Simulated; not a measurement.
# Mg2V2O6, PBE: a self-consistent calculation at fixed positions

Program: an electronic-structure code (development build), plane waves with its own PAW datasets. The cell is strained, with displaced atoms. It was generated, and needn't be a real material.

## Input

Lengths are in Å, energies in eV and positions fractional. Keys for the starting density, mixing and convergence are left out.

```yaml
crystal:
  lattice:
    - [4.99289, 0.150101, -0.005062]
    - [2.3529, -4.794894, -0.140833]
    - [0.005107, -0.145915, -5.229628]
  atoms:
    - { symbol: Mg, position: [0.417731, 0.173758, 0.997578] }
    - { symbol: Mg, position: [0.549954, 0.868527, 0.469386] }
    - { symbol: V, position: [0.055748, 0.854325, 0.974953] }
    - { symbol: V, position: [0.926327, 0.093923, 0.496133] }
    - { symbol: O, position: [0.227991, 0.001615, 0.687376] }
    - { symbol: O, position: [0.785802, 0.976187, 0.212763] }
    - { symbol: O, position: [0.74449, 0.012871, 0.750974] }
    - { symbol: O, position: [0.241186, 0.004262, 0.236408] }
    - { symbol: O, position: [0.247879, 0.519736, 0.94832] }
    - { symbol: O, position: [0.775262, 0.474376, 0.494783] }
kpoints:
  mp_grid: { grid: [4, 4, 4], shift: [0.5, 0.5, 0.5] }
magnetization:
  spin_polarized: false
scf:
  occupations: { method: fermi_dirac }
  lower_state_search: "off"
hamiltonian:
  pseudopotentials: { kind: paw }
  xc: pbe
basis:
  ecutwfc: 420
```

## Result

- Free energy: -13083.7929 eV per cell, -1308.3793 eV per atom (its zero depends on the PAW datasets)
- Energy extrapolated to zero smearing: -13083.7063 eV per cell
- Valence electrons: 82
- k-points at the start of the run: 32
- Spin: not polarised

Electrons near each atom are the smooth valence density's integral over a sphere (radii in Å: Mg 1.40, V 1.40, O 0.95). The spheres may overlap, only waves up to 11 Å⁻¹ are summed, and the values aren't ionic charges.

| Atom | Electrons |
|---|---|
| Mg 1 | 10.52 |
| Mg 2 | 10.43 |
| V 3 | 14.21 |
| V 4 | 14.34 |
| O 5 | 5.89 |
| O 6 | 5.90 |
| O 7 | 5.92 |
| O 8 | 5.83 |
| O 9 | 5.85 |
| O 10 | 5.62 |

Long-wave Fourier components of the smooth valence density, as its integral over the cell times exp(-iG·r), in electrons:

| h k l | d, Å | Re | Im |
|---|---|---|---|
| 0 0 1 | 5.223 | -0.63 | 1.22 |
| 0 1 0 | 4.858 | 35.5 | 1.20 |
| 1 0 0 | 4.548 | 6.78 | -0.64 |
| 1 1 0 | 4.332 | 6.61 | 4.37 |
| 0 1 1 | 3.662 | -3.01 | -0.21 |
| 1 0 -1 | 3.468 | -2.07 | -21.6 |
| 0 1 -1 | 3.461 | -4.35 | 3.47 |
| 1 0 1 | 3.393 | 2.21 | -18.3 |
| 1 1 1 | 3.383 | -4.75 | 28.1 |
| 1 1 -1 | 3.288 | 2.89 | 22.6 |
| 1 -1 0 | 2.793 | 3.68 | -1.34 |
| 1 2 0 | 2.645 | 4.48 | 2.76 |
| 0 0 2 | 2.612 | 19.8 | 2.63 |
| 1 -1 -1 | 2.512 | 1.92 | -15.0 |

This state isn't known to be the ground state.
